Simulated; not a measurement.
# P4Cu2Pr2, r2SCAN: a self-consistent calculation at fixed positions

Program: an electronic-structure code (development build), plane waves with its own PAW datasets. The cell is a known structure type with other elements put in, then strained and with its atoms displaced. It was generated, and needn't be a real material.

## Input

Lengths are in Å, energies in eV and positions fractional. Keys for the starting density, mixing and convergence are left out.

```yaml
crystal:
  lattice:
    - [3.984833, 0.006507, 0.007774]
    - [0.006507, 3.978577, 0.003074]
    - [0.018352, 0.007256, 9.421418]
  atoms:
    - { symbol: P, position: [0.230895, 0.261688, 0.64943] }
    - { symbol: P, position: [0.693045, 0.762227, 0.350646] }
    - { symbol: Cu, position: [0.73384, 0.278349, 0.984545] }
    - { symbol: Cu, position: [0.264653, 0.730621, 0.011567] }
    - { symbol: Pr, position: [0.271037, 0.214424, 0.249795] }
    - { symbol: Pr, position: [0.765097, 0.685539, 0.749723] }
    - { symbol: P, position: [0.79592, 0.224664, 0.526345] }
    - { symbol: P, position: [0.239029, 0.748691, 0.497927] }
kpoints:
  mp_grid: { grid: [5, 5, 2], shift: [0.5, 0.5, 0.0] }
magnetization:
  spin_polarized: false
scf:
  occupations: { method: fermi_dirac }
  lower_state_search: standard
hamiltonian:
  pseudopotentials: { kind: paw }
  xc: r2scan
basis:
  ecutwfc: 500
```

## Result

- Free energy: -30193.0253 eV per cell, -3774.1282 eV per atom (its zero depends on the PAW datasets)
- Energy extrapolated to zero smearing: -30192.7289 eV per cell
- Valence electrons: 84
- k-points at the start of the run: 26
- Spin: not polarised

Electrons near each atom are the smooth valence density's integral over a sphere (radii in Å: P 1.39, Cu 1.40, Pr 1.40). The spheres may overlap, only waves up to 11 Å⁻¹ are summed, and the values aren't ionic charges.

| Atom | Electrons |
|---|---|
| P 1 | 5.04 |
| P 2 | 4.76 |
| Cu 3 | 18.32 |
| Cu 4 | 18.30 |
| Pr 5 | 10.51 |
| Pr 6 | 10.58 |
| P 7 | 4.95 |
| P 8 | 4.81 |

Long-wave Fourier components of the smooth valence density, as its integral over the cell times exp(-iG·r), in electrons:

| h k l | d, Å | Re | Im |
|---|---|---|---|
| 0 0 1 | 9.421 | 22.5 | 1.14 |
| 0 0 2 | 4.711 | 19.9 | -0.24 |
| 1 0 0 | 3.985 | -3.11 | -0.19 |
| 0 1 0 | 3.979 | -5.79 | -0.22 |
| 1 0 1 | 3.675 | -16.9 | 2.86 |
| 0 1 1 | 3.667 | -11.3 | -4.77 |
| 1 0 -1 | 3.665 | 9.68 | -2.66 |
| 0 1 -1 | 3.663 | 1.17 | 4.91 |
| 0 0 3 | 3.140 | 29.2 | 1.98 |
| 1 0 2 | 3.048 | -9.25 | -1.39 |
| 0 1 2 | 3.042 | -2.09 | 0.67 |
| 0 1 -2 | 3.037 | -4.11 | 0.65 |
| 1 0 -2 | 3.037 | 5.74 | 0.86 |
| 1 1 0 | 2.820 | 18.3 | -3.35 |

This state isn't known to be the ground state.
